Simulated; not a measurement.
# O8La4AuLi, PBE: a self-consistent calculation at fixed positions

Program: an electronic-structure code (development build), plane waves with its own PAW datasets. The cell is strained, with displaced atoms. It was generated, and needn't be a real material.

## Input

Lengths are in Å, energies in eV and positions fractional. Keys for the starting density, mixing and convergence are left out.

```yaml
crystal:
  lattice:
    - [-5.757345, -0.310339, 0.140313]
    - [-0.310011, -5.940305, -0.161006]
    - [0.003382, 3.144321, 6.379573]
  atoms:
    - { symbol: O, position: [0.752436, 0.75038, 0.999801] }
    - { symbol: O, position: [0.263819, 0.227476, 0.989905] }
    - { symbol: O, position: [0.755688, 0.258681, 0.006367] }
    - { symbol: O, position: [0.256345, 0.744432, 0.99285] }
    - { symbol: La, position: [0.009241, 0.146978, 0.304072] }
    - { symbol: La, position: [0.997377, 0.834753, 0.700641] }
    - { symbol: La, position: [0.496852, 0.338469, 0.68402] }
    - { symbol: La, position: [0.495258, 0.666414, 0.301543] }
    - { symbol: Au, position: [0.496314, 0.014821, 0.006707] }
    - { symbol: O, position: [0.747054, 0.990484, 0.485751] }
    - { symbol: O, position: [0.239044, 0.509241, 0.503741] }
    - { symbol: O, position: [0.240182, 0.994201, 0.501747] }
    - { symbol: O, position: [0.74612, 0.485496, 0.495567] }
    - { symbol: Li, position: [0.993769, 0.499672, 0.994857] }
kpoints:
  mp_grid: { grid: [3, 4, 3], shift: [0.5, 0.5, 0.0] }
magnetization:
  spin_polarized: false
scf:
  occupations: { method: fermi_dirac }
  lower_state_search: "off"
hamiltonian:
  pseudopotentials: { kind: paw }
  xc: pbe
basis:
  ecutwfc: 420
```

## Result

- Free energy: -42910.6147 eV per cell, -3065.0439 eV per atom (its zero depends on the PAW datasets)
- Energy extrapolated to zero smearing: -42910.6131 eV per cell
- Valence electrons: 114
- k-points at the start of the run: 18
- Spin: not polarised

Electrons near each atom are the smooth valence density's integral over a sphere (radii in Å: O 0.95, La 1.40, Au 1.40, Li 1.40). The spheres may overlap, only waves up to 11 Å⁻¹ are summed, and the values aren't ionic charges.

| Atom | Electrons |
|---|---|
| O 1 | 5.63 |
| O 2 | 5.77 |
| O 3 | 5.56 |
| O 4 | 5.57 |
| La 5 | 8.30 |
| La 6 | 8.32 |
| La 7 | 8.29 |
| La 8 | 8.29 |
| Au 9 | 18.36 |
| O 10 | 5.70 |
| O 11 | 5.73 |
| O 12 | 5.72 |
| O 13 | 5.69 |
| Li 14 | 3.10 |

Long-wave Fourier components of the smooth valence density, as the integral over the cell of the density times exp(-iG·r), in electrons:

| h k l | d, Å | Re | Im |
|---|---|---|---|
| 0 0 1 | 6.285 | 7.66 | -0.91 |
| 1 0 0 | 5.728 | -13.8 | -0.86 |
| 0 1 -1 | 5.471 | 14.0 | 0.63 |
| 0 1 0 | 5.230 | 14.3 | -0.42 |
| 1 0 1 | 4.349 | -11.7 | 0.97 |
| 1 0 -1 | 4.126 | -13.6 | -0.91 |
| 1 1 -1 | 4.118 | -1.97 | 0.08 |
| 1 1 0 | 4.110 | -2.89 | 0.56 |
| 1 -1 1 | 3.813 | -1.20 | -1.77 |
| 1 -1 0 | 3.654 | -4.07 | -2.89 |
| 0 1 -2 | 3.517 | 11.5 | -2.28 |
| 0 1 1 | 3.327 | 10.7 | -2.39 |
| 0 0 2 | 3.143 | 37.7 | 0.15 |
| 1 1 -2 | 3.024 | -28.1 | -0.06 |

This state isn't known to be the ground state.
